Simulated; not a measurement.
# Hg8O4In4, a composed functional: a self-consistent calculation at fixed positions

Program: an electronic-structure code (development build), plane waves with its own PAW datasets. The cell is a known structure type with other elements put in, then strained and with its atoms displaced. It was generated, and needn't be a real material.

## Input

Lengths are in Å, energies in eV and positions fractional. Keys for the starting density, mixing and convergence are left out.

```yaml
crystal:
  lattice:
    - [-0.024125, 5.932074, -0.023167]
    - [5.98323, -2.990458, 0.055826]
    - [2.474234, 0.025382, -9.134609]
  atoms:
    - { symbol: Hg, position: [0.497165, 0.49513, 0.00243] }
    - { symbol: Hg, position: [0.0001, 0.502943, 0.501331] }
    - { symbol: Hg, position: [0.59736, 0.001154, 0.750778] }
    - { symbol: Hg, position: [0.413111, 0.005668, 0.248437] }
    - { symbol: Hg, position: [0.14323, 0.900629, 0.895842] }
    - { symbol: Hg, position: [0.242602, 0.096601, 0.602596] }
    - { symbol: Hg, position: [0.858542, 0.099004, 0.104546] }
    - { symbol: Hg, position: [0.761904, 0.907735, 0.394958] }
    - { symbol: O, position: [0.253073, 0.155885, 0.063061] }
    - { symbol: O, position: [0.091781, 0.841856, 0.438476] }
    - { symbol: O, position: [0.739282, 0.839231, 0.939739] }
    - { symbol: O, position: [0.910181, 0.162937, 0.560377] }
    - { symbol: In, position: [0.479559, 0.386678, 0.351921] }
    - { symbol: In, position: [0.102004, 0.616015, 0.148516] }
    - { symbol: In, position: [0.514456, 0.610885, 0.642067] }
    - { symbol: In, position: [0.898828, 0.384709, 0.854671] }
kpoints:
  mp_grid: { grid: [4, 3, 2], shift: [0.5, 0.5, 0.5] }
magnetization:
  spin_polarized: false
scf:
  occupations: { method: fermi_dirac }
  lower_state_search: "off"
hamiltonian:
  pseudopotentials: { kind: paw }
  xc: { exchange: rpw86, correlation: pbe }
total_charge: -1
basis:
  ecutwfc: 420
```

## Result

- Free energy: -136007.9949 eV per cell, -8500.4997 eV per atom (its zero depends on the PAW datasets)
- Energy extrapolated to zero smearing: -136007.9007 eV per cell
- Valence electrons: 237
- k-points at the start of the run: 12
- Spin: not polarised

Electrons near each atom are the smooth valence density's integral over a sphere (radii in Å: Hg 1.40, O 0.95, In 1.40). The spheres may overlap, only waves up to 11 Å⁻¹ are summed, and the values aren't ionic charges.

| Atom | Electrons |
|---|---|
| Hg 1 | 18.82 |
| Hg 2 | 18.81 |
| Hg 3 | 18.74 |
| Hg 4 | 18.75 |
| Hg 5 | 18.74 |
| Hg 6 | 18.75 |
| Hg 7 | 18.77 |
| Hg 8 | 18.77 |
| O 9 | 5.65 |
| O 10 | 5.64 |
| O 11 | 5.63 |
| O 12 | 5.63 |
| In 13 | 11.53 |
| In 14 | 11.52 |
| In 15 | 11.52 |
| In 16 | 11.52 |

Long-wave Fourier components of the smooth valence density, as its integral over the cell times exp(-iG·r), in electrons:

| h k l | d, Å | Re | Im |
|---|---|---|---|
| 0 0 1 | 9.152 | -0.04 | -0.95 |
| 0 1 0 | 5.775 | 36.0 | -1.39 |
| 0 1 1 | 5.564 | -0.49 | -0.65 |
| 1 -1 0 | 5.298 | -0.54 | 0.06 |
| 1 0 0 | 5.255 | -0.50 | -0.03 |
| 1 -1 -1 | 4.820 | 2.87 | 0.69 |
| 1 0 1 | 4.820 | -4.74 | 0.69 |
| 0 0 2 | 4.576 | 21.4 | -0.95 |
| 0 1 -1 | 4.404 | 0.81 | -0.14 |
| 1 -1 1 | 4.381 | 4.33 | -0.76 |
| 1 0 -1 | 4.334 | -4.68 | -0.48 |
| 0 1 2 | 4.135 | -54.9 | 1.42 |
| 1 0 2 | 3.682 | 17.7 | -0.34 |
| 1 -1 -2 | 3.668 | 19.3 | -0.22 |

This state isn't known to be the ground state.
